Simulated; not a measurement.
# Cl8Pd2Ag4, r2SCAN: a self-consistent calculation at fixed positions

Program: an electronic-structure code (development build), plane waves with its own PAW datasets. The cell is strained, with displaced atoms. It was generated, and needn't be a real material.

## Input

Lengths are in Å, energies in eV and positions fractional. Keys for the starting density, mixing and convergence are left out.

```yaml
crystal:
  lattice:
    - [5.112991, 3.848562, -0.229154]
    - [5.210753, -3.971059, -0.162598]
    - [0.313697, 0.066779, -7.740089]
  atoms:
    - { symbol: Cl, position: [0.803112, 0.78264, 0.023627] }
    - { symbol: Cl, position: [0.671522, 0.749461, 0.455925] }
    - { symbol: Cl, position: [0.221557, 0.214635, 0.983333] }
    - { symbol: Cl, position: [0.277702, 0.259041, 0.492465] }
    - { symbol: Pd, position: [0.979256, 0.98367, 0.024165] }
    - { symbol: Pd, position: [0.491261, 0.523009, 0.497015] }
    - { symbol: Ag, position: [0.903708, 0.547286, 0.772085] }
    - { symbol: Ag, position: [0.547876, 0.996314, 0.247202] }
    - { symbol: Ag, position: [0.010468, 0.519884, 0.262969] }
    - { symbol: Ag, position: [0.446214, 0.042698, 0.778831] }
    - { symbol: Cl, position: [0.831169, 0.124779, 0.778336] }
    - { symbol: Cl, position: [0.681025, 0.295736, 0.283095] }
    - { symbol: Cl, position: [0.188682, 0.800785, 0.164688] }
    - { symbol: Cl, position: [0.348936, 0.667414, 0.710706] }
kpoints:
  mp_grid: { grid: [3, 3, 3], shift: [0.5, 0.5, 0.0] }
magnetization:
  spin_polarized: false
scf:
  occupations: { method: fermi_dirac }
  lower_state_search: "off"
hamiltonian:
  pseudopotentials: { kind: paw }
  xc: r2scan
basis:
  ecutwfc: 500
```

## Result

- Free energy: -53058.2667 eV per cell, -3789.8762 eV per atom (its zero depends on the PAW datasets)
- Energy extrapolated to zero smearing: -53058.2666 eV per cell
- Valence electrons: 168
- k-points at the start of the run: 14
- Spin: not polarised

Electrons near each atom are the smooth valence density's integral over a sphere (radii in Å: Cl 1.28, Pd 1.40, Ag 1.40). The spheres may overlap, only waves up to 11 Å⁻¹ are summed, and the values aren't ionic charges.

| Atom | Electrons |
|---|---|
| Cl 1 | 6.77 |
| Cl 2 | 6.53 |
| Cl 3 | 6.38 |
| Cl 4 | 6.23 |
| Pd 5 | 18.46 |
| Pd 6 | 17.91 |
| Ag 7 | 17.80 |
| Ag 8 | 18.18 |
| Ag 9 | 17.95 |
| Ag 10 | 18.10 |
| Cl 11 | 6.32 |
| Cl 12 | 6.34 |
| Cl 13 | 6.83 |
| Cl 14 | 6.56 |

Long-wave Fourier components of the smooth valence density, as its integral over the cell times exp(-iG·r), in electrons:

| h k l | d, Å | Re | Im |
|---|---|---|---|
| 0 0 1 | 7.722 | 5.91 | -4.78 |
| 0 1 0 | 6.304 | 3.98 | 7.77 |
| 1 0 0 | 6.151 | -3.12 | 8.44 |
| 1 1 0 | 5.149 | -31.4 | 5.09 |
| 0 1 1 | 4.965 | 40.3 | 0.29 |
| 1 0 1 | 4.963 | 38.8 | -1.81 |
| 0 1 -1 | 4.806 | 33.3 | 1.97 |
| 1 0 -1 | 4.673 | 32.6 | 5.85 |
| 1 1 1 | 4.448 | 10.6 | 5.73 |
| 1 1 -1 | 4.136 | -16.0 | 5.70 |
| 1 -1 0 | 3.909 | -15.2 | -9.60 |
| 0 0 2 | 3.861 | -27.8 | 7.24 |
| 1 -1 1 | 3.514 | 7.57 | -1.38 |
| 1 -1 -1 | 3.461 | -12.5 | -14.8 |

This state isn't known to be the ground state.
